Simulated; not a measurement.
# Cl3PbFe, revPBE0: a self-consistent calculation at fixed positions

Program: an electronic-structure code (development build), plane waves with its own PAW datasets. The cell is a known structure type with other elements put in, at an estimated volume. It was generated, and needn't be a real material.

## Input

Lengths are in Å, energies in eV and positions fractional. Keys for the starting density, mixing and convergence are left out.

```yaml
crystal:
  lattice:
    - [5.28669694, 0.0, 0.0]
    - [0.0, 5.28669694, 0.0]
    - [0.0, 0.0, 5.28669694]
  atoms:
    - { symbol: Cl, position: [0.0, 0.5, 0.5] }
    - { symbol: Cl, position: [0.5, 0.0, 0.5] }
    - { symbol: Cl, position: [0.5, 0.5, 0.0] }
    - { symbol: Pb, position: [0.5, 0.5, 0.5] }
    - { symbol: Fe, position: [0.0, 0.0, 0.0], spin: 2.8 }
  symmetry: { detect: false, time_reversal: true }
kpoints:
  mp_grid: { grid: [2, 2, 2], shift: [0, 0, 0] }
magnetization:
  spin_polarized: true
scf:
  occupations: { method: fermi_dirac }
hamiltonian:
  pseudopotentials: { kind: paw }
  xc: revpbe0
basis:
  ecutwfc: 420
```

## Result

The hybrid ran on the mesh above. Its free energy and density were then corrected to a 4×4×4 mesh, by adding the change that a revPBE run showed between the two meshes.

- Free energy: -19645.3898 eV per cell, -3929.0780 eV per atom (its zero depends on the PAW datasets)
- Valence electrons: 51
- k-points at the start of the run: 8
- Spin: collinear
- Total spin moment of the cell: about 4.6 μB

Electrons near each atom are the smooth valence density's integral over a sphere (radii in Å: Cl 1.28, Pb 1.40, Fe 1.40). The spheres may overlap, only waves up to 11 Å⁻¹ are summed, and the values aren't ionic charges. The spin moments are the program's own, from other spheres that don't overlap.

| Atom | Electrons | Spin moment, μB |
|---|---|---|
| Cl 1 | 6.27 | 0.04 |
| Cl 2 | 6.27 | 0.04 |
| Cl 3 | 6.27 | 0.04 |
| Pb 4 | 11.99 | 0.00 |
| Fe 5 | 14.41 | 4.51 |

Long-wave Fourier components of the smooth valence density, as its integral over the cell times exp(-iG·r), in electrons:

| h k l | d, Å | Re | Im |
|---|---|---|---|
| 0 0 1 | 5.287 | -2.82 | 0.00 |
| 0 1 0 | 5.287 | -2.90 | 0.00 |
| 1 0 0 | 5.287 | -2.90 | 0.00 |
| 0 1 1 | 3.738 | 16.8 | 0.00 |
| 0 1 -1 | 3.738 | 16.8 | 0.00 |
| 1 0 1 | 3.738 | 16.8 | 0.00 |
| 1 0 -1 | 3.738 | 16.8 | 0.00 |
| 1 1 0 | 3.738 | 16.7 | 0.00 |
| 1 -1 0 | 3.738 | 16.7 | 0.00 |
| 1 1 1 | 3.052 | 14.6 | 0.00 |
| 1 1 -1 | 3.052 | 14.5 | 0.00 |
| 1 -1 1 | 3.052 | 14.6 | 0.00 |
| 1 -1 -1 | 3.052 | 14.6 | 0.00 |
| 0 0 2 | 2.643 | 25.8 | 0.00 |

This state isn't known to be the ground state.
